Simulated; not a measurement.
# In2ICo2, PBE: a self-consistent calculation at fixed positions

Program: an electronic-structure code (development build), plane waves with its own PAW datasets. The cell is a known structure type with other elements put in, at an estimated volume. It was generated, and needn't be a real material.

## Input

Lengths are in Å, energies in eV and positions fractional. Keys for the starting density, mixing and convergence are left out.

```yaml
crystal:
  lattice:
    - [0.0, 4.490251, 0.0]
    - [4.490251, 0.0, 0.0]
    - [2.245125, 2.245125, -5.80186]
  atoms:
    - { symbol: In, position: [0.375, 0.375, 0.25] }
    - { symbol: In, position: [0.625, 0.625, 0.75] }
    - { symbol: I, position: [0.0, 0.0, 0.0] }
    - { symbol: Co, position: [0.75, 0.25, 0.5] }
    - { symbol: Co, position: [0.25, 0.75, 0.5] }
kpoints:
  mp_grid: { grid: [4, 4, 3], shift: [0.0, 0.0, 0.5] }
magnetization:
  spin_polarized: false
scf:
  occupations: { method: fermi_dirac }
  lower_state_search: "off"
hamiltonian:
  pseudopotentials: { kind: paw }
  xc: pbe
basis:
  ecutwfc: 420
```

## Result

- Free energy: -28957.2946 eV per cell, -5791.4589 eV per atom (its zero depends on the PAW datasets)
- Energy extrapolated to zero smearing: -28957.1190 eV per cell
- Valence electrons: 77
- k-points at the start of the run: 17
- Spin: not polarised

Electrons near each atom are the smooth valence density's integral over a sphere (radii in Å: In 1.40, I 1.40, Co 1.39). The spheres may overlap, only waves up to 11 Å⁻¹ are summed, and the values aren't ionic charges.

| Atom | Electrons |
|---|---|
| In 1 | 11.52 |
| In 2 | 11.52 |
| I 3 | 14.98 |
| Co 4 | 16.28 |
| Co 5 | 16.28 |

Long-wave Fourier components of the smooth valence density, as its integral over the cell times exp(-iG·r), in electrons:

| h k l | d, Å | Re | Im |
|---|---|---|---|
| 0 0 1 | 5.802 | -16.6 | 0.00 |
| 1 0 1 | 4.188 | -0.78 | 0.00 |
| 0 1 0 | 4.188 | -0.78 | 0.00 |
| 0 1 1 | 4.188 | -0.78 | 0.00 |
| 1 0 0 | 4.188 | -0.78 | 0.00 |
| 1 1 1 | 3.175 | 0.53 | 0.00 |
| 1 -1 0 | 3.175 | 0.53 | 0.00 |
| 0 1 2 | 2.931 | 20.3 | 0.00 |
| 0 1 -1 | 2.931 | 20.3 | 0.00 |
| 1 0 2 | 2.931 | 20.3 | 0.00 |
| 1 0 -1 | 2.931 | 20.3 | 0.00 |
| 0 0 2 | 2.901 | 20.0 | 0.00 |
| 1 1 0 | 2.785 | 33.6 | 0.00 |
| 1 1 2 | 2.785 | 33.6 | 0.00 |

This state isn't known to be the ground state.
